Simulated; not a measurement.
# Pt4Tl2Se6, a composed functional: a self-consistent calculation at fixed positions

Program: an electronic-structure code (development build), plane waves with its own PAW datasets. The cell is a known structure type with other elements put in, at an estimated volume. It was generated, and needn't be a real material.

## Input

Lengths are in Å, energies in eV and positions fractional. Keys for the starting density, mixing and convergence are left out.

```yaml
crystal:
  lattice:
    - [7.366337, 0.0, 0.0]
    - [0.0, 7.366337, 0.0]
    - [0.0, 0.0, 5.308932]
  atoms:
    - { symbol: Pt, position: [0.0, 0.0, 0.0] }
    - { symbol: Pt, position: [0.5, 0.0, 0.0] }
    - { symbol: Pt, position: [0.0, 0.5, 0.0] }
    - { symbol: Pt, position: [0.5, 0.5, 0.0] }
    - { symbol: Tl, position: [0.33333, 0.66667, 0.3507] }
    - { symbol: Tl, position: [0.66667, 0.33333, 0.6493] }
    - { symbol: Se, position: [0.8196, 0.1804, 0.2492] }
    - { symbol: Se, position: [0.8196, 0.6392, 0.2492] }
    - { symbol: Se, position: [0.3608, 0.1804, 0.2492] }
    - { symbol: Se, position: [0.1804, 0.8196, 0.7508] }
    - { symbol: Se, position: [0.6392, 0.8196, 0.7508] }
    - { symbol: Se, position: [0.1804, 0.3608, 0.7508] }
kpoints:
  mp_grid: { grid: [3, 3, 4], shift: [0.0, 0.0, 0.5] }
magnetization:
  spin_polarized: false
scf:
  occupations: { method: fermi_dirac }
  lower_state_search: "off"
hamiltonian:
  pseudopotentials: { kind: paw }
  xc:
    exchange: { pbe: { weight: 1.0, kappa: 1.025, mu: 0.1453 } }
    correlation: pbesol
total_charge: 1
basis:
  ecutwfc: 420
```

## Result

- Free energy: -104993.9200 eV per cell, -8749.4933 eV per atom (its zero depends on the PAW datasets)
- Energy extrapolated to zero smearing: -104993.7636 eV per cell
- Valence electrons: 193
- k-points at the start of the run: 12
- Spin: not polarised

Electrons near each atom are the smooth valence density's integral over a sphere (radii in Å: Pt 1.40, Tl 1.40, Se 1.40). The spheres may overlap, only waves up to 11 Å⁻¹ are summed, and the values aren't ionic charges.

| Atom | Electrons |
|---|---|
| Pt 1 | 16.91 |
| Pt 2 | 17.35 |
| Pt 3 | 17.35 |
| Pt 4 | 16.82 |
| Tl 5 | 11.27 |
| Tl 6 | 11.27 |
| Se 7 | 14.97 |
| Se 8 | 15.17 |
| Se 9 | 15.17 |
| Se 10 | 14.97 |
| Se 11 | 15.17 |
| Se 12 | 15.17 |

Long-wave Fourier components of the smooth valence density, as its integral over the cell times exp(-iG·r), in electrons:

| h k l | d, Å | Re | Im |
|---|---|---|---|
| 0 1 0 | 7.366 | -5.34 | 0.00 |
| 1 0 0 | 7.366 | -5.34 | 0.00 |
| 0 0 1 | 5.309 | 48.8 | 0.00 |
| 1 1 0 | 5.209 | -5.36 | 0.00 |
| 1 -1 0 | 5.209 | -4.40 | 0.00 |
| 0 1 1 | 4.307 | -8.78 | 0.00 |
| 0 1 -1 | 4.307 | 19.6 | 0.00 |
| 1 0 1 | 4.307 | 19.6 | 0.00 |
| 1 0 -1 | 4.307 | -8.78 | 0.00 |
| 1 1 1 | 3.718 | -9.91 | 0.00 |
| 1 1 -1 | 3.718 | -9.91 | 0.00 |
| 1 -1 1 | 3.718 | -8.90 | 0.00 |
| 1 -1 -1 | 3.718 | 18.6 | 0.00 |
| 0 2 0 | 3.683 | 7.17 | 0.00 |

This state isn't known to be the ground state.
